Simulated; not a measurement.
# Br6Ge2, r2SCAN: a self-consistent calculation at fixed positions

Program: an electronic-structure code (development build), plane waves with its own PAW datasets. The cell is a known structure type with other elements put in, then strained and with its atoms displaced. It was generated, and needn't be a real material.

## Input

Lengths are in Å, energies in eV and positions fractional. Keys for the starting density, mixing and convergence are left out.

```yaml
crystal:
  lattice:
    - [6.609901, -0.029227, 0.032582]
    - [-3.330262, 5.773956, 0.002004]
    - [-3.279616, 1.956291, 6.654522]
  atoms:
    - { symbol: Br, position: [0.38384, 0.235258, 0.239288] }
    - { symbol: Br, position: [0.76821, 0.920182, 0.254563] }
    - { symbol: Br, position: [0.102734, 0.604701, 0.253103] }
    - { symbol: Br, position: [0.609224, 0.772019, 0.757861] }
    - { symbol: Br, position: [0.226845, 0.088493, 0.735255] }
    - { symbol: Br, position: [0.899038, 0.391654, 0.748766] }
    - { symbol: Ge, position: [0.042816, 0.912771, 0.168214] }
    - { symbol: Ge, position: [0.924061, 0.058006, 0.831552] }
kpoints:
  mp_grid: { grid: [3, 3, 3], shift: [0.5, 0.0, 0.0] }
magnetization:
  spin_polarized: false
scf:
  occupations: { method: cold, width: 0.276 }
  lower_state_search: "off"
hamiltonian:
  pseudopotentials: { kind: paw }
  xc: r2scan
basis:
  ecutwfc: 500
```

## Result

- Free energy: -25366.3143 eV per cell, -3170.7893 eV per atom (its zero depends on the PAW datasets)
- Energy extrapolated to zero smearing: -25366.3143 eV per cell
- Valence electrons: 70
- k-points at the start of the run: 14
- Spin: not polarised

Electrons near each atom are the smooth valence density's integral over a sphere (radii in Å: Br 1.40, Ge 1.40). The spheres may overlap, only waves up to 11 Å⁻¹ are summed, and the values aren't ionic charges.

| Atom | Electrons |
|---|---|
| Br 1 | 6.15 |
| Br 2 | 6.17 |
| Br 3 | 6.32 |
| Br 4 | 6.34 |
| Br 5 | 6.12 |
| Br 6 | 6.28 |
| Ge 7 | 13.80 |
| Ge 8 | 13.90 |

Long-wave Fourier components of the smooth valence density, as its integral over the cell times exp(-iG·r), in electrons:

| h k l | d, Å | Re | Im |
|---|---|---|---|
| 0 0 1 | 6.664 | 12.3 | 0.00 |
| 0 1 0 | 5.524 | 23.9 | 1.53 |
| 1 -1 -1 | 5.522 | 24.4 | 0.52 |
| 1 0 0 | 5.509 | 24.2 | 2.08 |
| 0 1 1 | 5.004 | 20.4 | 2.00 |
| 1 -1 0 | 4.999 | 17.8 | 0.84 |
| 1 0 -1 | 4.934 | 20.0 | 2.07 |
| 1 0 1 | 3.784 | 0.53 | 0.60 |
| 1 -1 -2 | 3.763 | 6.22 | 0.04 |
| 0 1 -1 | 3.763 | 0.01 | 0.04 |
| 1 -2 -1 | 3.333 | 9.56 | -1.73 |
| 0 0 2 | 3.332 | -30.3 | -0.48 |
| 1 1 0 | 3.307 | 10.5 | 3.94 |
| 2 -1 -1 | 3.305 | 9.46 | 2.12 |

This state isn't known to be the ground state.
